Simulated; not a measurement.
# O12La4Co4, PBE +U: a self-consistent calculation at fixed positions

Program: an electronic-structure code (development build), plane waves with its own PAW datasets. The cell matches entry 1533633 of the Crystallography Open Database, at 1.019 times its volume per atom.

## Input

Lengths are in Å, energies in eV and positions fractional. Keys for the starting density, mixing and convergence are left out.

```yaml
crystal:
  lattice:
    - [-0.14153803, 0.0, 7.67813113]
    - [5.39456507, 0.0, 0.0]
    - [0.0, 5.46550515, 0.0]
  atoms:
    - { symbol: O, position: [0.0, 0.25, 0.6932] }
    - { symbol: O, position: [0.5, 0.75, 0.1932] }
    - { symbol: O, position: [0.0, 0.75, 0.3068] }
    - { symbol: O, position: [0.5, 0.25, 0.8068] }
    - { symbol: La, position: [0.0, 0.25, 0.25019] }
    - { symbol: La, position: [0.5, 0.75, 0.75019] }
    - { symbol: La, position: [0.0, 0.75, 0.74981] }
    - { symbol: La, position: [0.5, 0.25, 0.24981] }
    - { symbol: O, position: [0.2293, 0.0241, 0.0332] }
    - { symbol: O, position: [0.7293, 0.5241, 0.5332] }
    - { symbol: O, position: [0.2707, 0.9759, 0.5332] }
    - { symbol: O, position: [0.7707, 0.4759, 0.0332] }
    - { symbol: O, position: [0.2707, 0.4759, 0.4668] }
    - { symbol: O, position: [0.7707, 0.9759, 0.9668] }
    - { symbol: O, position: [0.2293, 0.5241, 0.9668] }
    - { symbol: O, position: [0.7293, 0.0241, 0.4668] }
    - { symbol: Co, position: [0.25, 0.75, 0.25], spin: 3.0 }
    - { symbol: Co, position: [0.75, 0.25, 0.75], spin: 3.0 }
    - { symbol: Co, position: [0.25, 0.25, 0.75], spin: -3.0 }
    - { symbol: Co, position: [0.75, 0.75, 0.25], spin: -3.0 }
kpoints:
  mp_grid: { grid: [3, 4, 4], shift: [0.5, 0.0, 0.5] }
magnetization:
  spin_polarized: true
scf:
  occupations: { method: gaussian, width: 0.0198 }
hamiltonian:
  pseudopotentials: { kind: paw }
  xc: pbe
  hubbard: { projectors: atomic, sites: [{ species: Co, l: d, u_eff: 4.5 }] }
basis:
  ecutwfc: 420
```

## Result

- Free energy: -52319.6054 eV per cell, -2615.9803 eV per atom (its zero depends on the PAW datasets)
- Energy extrapolated to zero smearing: -52319.6050 eV per cell
- Valence electrons: 184
- k-points at the start of the run: 24
- Spin: collinear
- Total spin moment of the cell: about -8.0 μB

Electrons near each atom are the smooth valence density's integral over a sphere (radii in Å: O 0.95, La 1.40, Co 1.39). The spheres may overlap, only waves up to 11 Å⁻¹ are summed, and the values aren't ionic charges. The spin moments are the program's own, from other spheres that don't overlap.

| Atom | Electrons | Spin moment, μB |
|---|---|---|
| O 1 | 5.70 | 0.06 |
| O 2 | 5.70 | 0.06 |
| O 3 | 5.70 | 0.06 |
| O 4 | 5.70 | 0.06 |
| La 5 | 8.18 | -0.01 |
| La 6 | 8.18 | -0.01 |
| La 7 | 8.18 | -0.01 |
| La 8 | 8.18 | -0.01 |
| O 9 | 5.70 | 0.03 |
| O 10 | 5.70 | 0.03 |
| O 11 | 5.70 | 0.04 |
| O 12 | 5.70 | 0.04 |
| O 13 | 5.70 | 0.03 |
| O 14 | 5.70 | 0.03 |
| O 15 | 5.70 | 0.04 |
| O 16 | 5.70 | 0.04 |
| Co 17 | 17.57 | -1.94 |
| Co 18 | 17.57 | -1.94 |
| Co 19 | 17.57 | -1.94 |
| Co 20 | 17.57 | -1.94 |

Long-wave Fourier components of the smooth valence density, as the integral over the cell of the density times exp(-iG·r), in electrons:

| h k l | d, Å | Re | Im |
|---|---|---|---|
| 1 0 1 | 4.453 | -2.10 | 0.00 |
| 1 0 -1 | 4.453 | -2.13 | 0.00 |
| 1 1 0 | 4.376 | 0.03 | 0.00 |
| 2 0 0 | 3.839 | -51.2 | 0.00 |
| 0 1 1 | 3.839 | 50.0 | 0.00 |
| 0 1 -1 | 3.839 | -50.0 | 0.00 |
| 0 0 2 | 2.733 | -42.7 | 0.00 |
| 2 -1 1 | 2.733 | 42.0 | 0.00 |
| 2 -1 -1 | 2.733 | -42.1 | 0.00 |
| 2 1 1 | 2.697 | -45.2 | 0.00 |
| 2 1 -1 | 2.697 | 45.3 | 0.00 |
| 0 2 0 | 2.697 | -44.9 | 0.00 |
| 1 -1 2 | 2.329 | -1.84 | 0.00 |
| 1 -1 -2 | 2.329 | 1.65 | 0.00 |

This state isn't known to be the ground state.
